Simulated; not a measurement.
# F6NaBiCs2, PBE: a self-consistent calculation at fixed positions

Program: an electronic-structure code (development build), plane waves with its own PAW datasets. The cell is strained, with displaced atoms. It was generated, and needn't be a real material.

## Input

Lengths are in Å, energies in eV and positions fractional. Keys for the starting density, mixing and convergence are left out.

```yaml
crystal:
  lattice:
    - [0.094929, 4.752826, 4.604735]
    - [4.698193, 0.002122, 4.697543]
    - [4.673948, 4.821388, 0.026368]
  atoms:
    - { symbol: F, position: [0.757197, 0.233965, 0.242074] }
    - { symbol: F, position: [0.234819, 0.764388, 0.249285] }
    - { symbol: F, position: [0.23887, 0.717301, 0.782954] }
    - { symbol: F, position: [0.741814, 0.235614, 0.777234] }
    - { symbol: F, position: [0.235826, 0.234609, 0.778147] }
    - { symbol: F, position: [0.789958, 0.785654, 0.208766] }
    - { symbol: Na, position: [0.49385, 0.519792, 0.479272] }
    - { symbol: Bi, position: [0.990852, 0.969216, 0.036166] }
    - { symbol: Cs, position: [0.287884, 0.243782, 0.228426] }
    - { symbol: Cs, position: [0.749654, 0.739599, 0.74808] }
kpoints:
  mp_grid: { grid: [4, 4, 4], shift: [0.5, 0.0, 0.5] }
magnetization:
  spin_polarized: false
scf:
  occupations: { method: fermi_dirac }
  lower_state_search: "off"
hamiltonian:
  pseudopotentials: { kind: paw }
  xc: pbe
basis:
  ecutwfc: 420
```

## Result

- Free energy: -30082.3740 eV per cell, -3008.2374 eV per atom (its zero depends on the PAW datasets)
- Energy extrapolated to zero smearing: -30082.3740 eV per cell
- Valence electrons: 84
- k-points at the start of the run: 32
- Spin: not polarised

Electrons near each atom are the smooth valence density's integral over a sphere (radii in Å: F 0.96, Na 1.40, Bi 1.40, Cs 1.40). The spheres may overlap, only waves up to 11 Å⁻¹ are summed, and the values aren't ionic charges.

| Atom | Electrons |
|---|---|
| F 1 | 6.70 |
| F 2 | 6.70 |
| F 3 | 6.68 |
| F 4 | 6.66 |
| F 5 | 6.67 |
| F 6 | 6.88 |
| Na 7 | 8.24 |
| Bi 8 | 13.20 |
| Cs 9 | 6.69 |
| Cs 10 | 6.69 |

Long-wave Fourier components of the smooth valence density, as its integral over the cell times exp(-iG·r), in electrons:

| h k l | d, Å | Re | Im |
|---|---|---|---|
| 1 1 1 | 5.459 | 6.66 | -0.30 |
| 0 1 0 | 5.456 | 6.12 | 2.71 |
| 0 0 1 | 5.415 | 10.1 | -3.38 |
| 1 0 0 | 5.312 | 5.54 | 0.17 |
| 1 0 1 | 4.785 | 20.2 | -1.33 |
| 0 1 1 | 4.637 | 20.6 | -4.02 |
| 1 1 0 | 4.636 | 20.9 | 7.51 |
| 1 1 2 | 3.356 | 11.1 | 0.32 |
| 0 1 -1 | 3.354 | 10.9 | 4.41 |
| 1 2 1 | 3.322 | 11.8 | 0.67 |
| 2 1 1 | 3.306 | 11.4 | 2.91 |
| 1 -1 0 | 3.305 | 10.9 | -0.67 |
| 1 0 -1 | 3.237 | 11.2 | 2.43 |
| 1 0 2 | 2.885 | 3.60 | -4.91 |

This state isn't known to be the ground state.
